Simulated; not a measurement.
# OH2, r2SCAN: a self-consistent calculation at fixed positions

Program: an electronic-structure code (development build), plane waves with its own PAW datasets. The system is an isolated atom, molecule or cluster in a periodic box.

## Input

Lengths are in Å, energies in eV and positions fractional. Keys for the starting density, mixing and convergence are left out.

```yaml
crystal:
  lattice:
    - [8.477312, 0.0, 0.0]
    - [0.0, 8.788089, 0.0]
    - [0.0, 0.0, 8.205898]
  atoms:
    - { symbol: O, position: [0.46892109, 0.460487048, 0.461993042] }
    - { symbol: H, position: [0.447201614, 0.568612923, 0.483307517] }
    - { symbol: H, position: [0.552798386, 0.431387077, 0.538006958] }
kpoints:
  mp_grid: { grid: [1, 1, 1], shift: [0.0, 0.0, 0.0] }
magnetization:
  spin_polarized: false
scf:
  occupations: { method: fermi_dirac, width: 0.0515 }
  lower_state_search: "off"
hamiltonian:
  pseudopotentials: { kind: paw }
  xc: r2scan
basis:
  ecutwfc: 500
```

## Result

- Free energy: -600.3479 eV per cell, -200.1160 eV per atom (its zero depends on the PAW datasets)
- Energy extrapolated to zero smearing: -600.3479 eV per cell
- Valence electrons: 8
- k-points at the start of the run: 1
- Spin: not polarised

Electrons near each atom are the smooth valence density's integral over a sphere (radii in Å: O 0.95, H 0.66). The spheres may overlap, only waves up to 11 Å⁻¹ are summed, and the values aren't ionic charges.

| Atom | Electrons |
|---|---|
| O 1 | 5.95 |
| H 2 | 1.01 |
| H 3 | 1.02 |

Long-wave Fourier components of the smooth valence density, as its integral over the cell times exp(-iG·r), in electrons:

| h k l | d, Å | Re | Im |
|---|---|---|---|
| 0 1 0 | 8.788 | -7.35 | -1.56 |
| 1 0 0 | 8.477 | -7.42 | -1.22 |
| 0 0 1 | 8.206 | -7.37 | -1.40 |
| 1 1 0 | 6.101 | 6.66 | 2.58 |
| 1 -1 0 | 6.101 | 6.99 | -0.32 |
| 0 1 1 | 5.998 | 6.51 | 2.73 |
| 0 1 -1 | 5.998 | 7.05 | 0.13 |
| 1 0 1 | 5.896 | 6.54 | 2.45 |
| 1 0 -1 | 5.896 | 7.15 | -0.18 |
| 1 1 1 | 4.896 | -5.63 | -3.53 |
| 1 1 -1 | 4.896 | -6.69 | -1.23 |
| 1 -1 1 | 4.896 | -6.43 | -1.01 |
| 1 -1 -1 | 4.896 | -6.48 | 1.58 |
| 0 2 0 | 4.394 | 5.68 | 2.64 |

This state isn't known to be the ground state.
